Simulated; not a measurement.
# Hg2O6B2, PBE: a self-consistent calculation at fixed positions

Program: an electronic-structure code (development build), plane waves with its own PAW datasets. The cell is a known structure type with other elements put in, then strained and with its atoms displaced. It was generated, and needn't be a real material.

## Input

Lengths are in Å, energies in eV and positions fractional. Keys for the starting density, mixing and convergence are left out.

```yaml
crystal:
  lattice:
    - [2.430591, 4.363607, -0.074027]
    - [-2.39802, 4.344802, -0.113204]
    - [-2.367065, 1.326627, 5.067827]
  atoms:
    - { symbol: Hg, position: [0.02207, 0.96765, 0.025661] }
    - { symbol: Hg, position: [0.501175, 0.990469, 0.519982] }
    - { symbol: O, position: [0.981502, 0.738075, 0.742914] }
    - { symbol: O, position: [0.250445, 0.174418, 0.780076] }
    - { symbol: O, position: [0.523856, 0.502035, 0.733853] }
    - { symbol: O, position: [0.061157, 0.213549, 0.244222] }
    - { symbol: O, position: [0.70914, 0.801361, 0.222431] }
    - { symbol: O, position: [0.483612, 0.478264, 0.251613] }
    - { symbol: B, position: [0.250683, 0.495313, 0.725814] }
    - { symbol: B, position: [0.73972, 0.514003, 0.259259] }
kpoints:
  mp_grid: { grid: [5, 5, 4], shift: [0.0, 0.5, 0.0] }
magnetization:
  spin_polarized: false
scf:
  occupations: { method: gaussian, width: 0.0135 }
  lower_state_search: "off"
hamiltonian:
  pseudopotentials: { kind: paw }
  xc: pbe
basis:
  ecutwfc: 420
```

## Result

- Free energy: -31337.8728 eV per cell, -3133.7873 eV per atom (its zero depends on the PAW datasets)
- Energy extrapolated to zero smearing: -31337.8724 eV per cell
- Valence electrons: 82
- k-points at the start of the run: 51
- Spin: not polarised

Electrons near each atom are the smooth valence density's integral over a sphere (radii in Å: Hg 1.40, O 0.95, B 1.15). The spheres may overlap, only waves up to 11 Å⁻¹ are summed, and the values aren't ionic charges.

| Atom | Electrons |
|---|---|
| Hg 1 | 18.65 |
| Hg 2 | 18.72 |
| O 3 | 5.90 |
| O 4 | 5.73 |
| O 5 | 5.78 |
| O 6 | 5.70 |
| O 7 | 5.89 |
| O 8 | 5.82 |
| B 9 | 5.29 |
| B 10 | 5.19 |

Long-wave Fourier components of the smooth valence density, as its integral over the cell times exp(-iG·r), in electrons:

| h k l | d, Å | Re | Im |
|---|---|---|---|
| 0 0 1 | 5.114 | 0.83 | -0.65 |
| 1 1 0 | 4.235 | -1.49 | -1.46 |
| 1 0 0 | 4.076 | -1.94 | -3.23 |
| 0 1 1 | 4.021 | 0.31 | 0.32 |
| 0 1 0 | 3.746 | 20.1 | 3.70 |
| 1 0 -1 | 3.720 | 19.9 | 0.15 |
| 1 1 1 | 3.715 | 18.0 | -2.80 |
| 1 1 -1 | 2.942 | 28.9 | 3.80 |
| 1 0 1 | 2.834 | 30.6 | -3.69 |
| 0 1 2 | 2.785 | 32.6 | -2.42 |
| 0 0 2 | 2.557 | -4.35 | -7.52 |
| 0 1 -1 | 2.522 | 1.77 | 2.18 |
| 2 1 0 | 2.495 | 11.0 | -0.31 |
| 1 0 -2 | 2.494 | -1.11 | -0.17 |

This state isn't known to be the ground state.
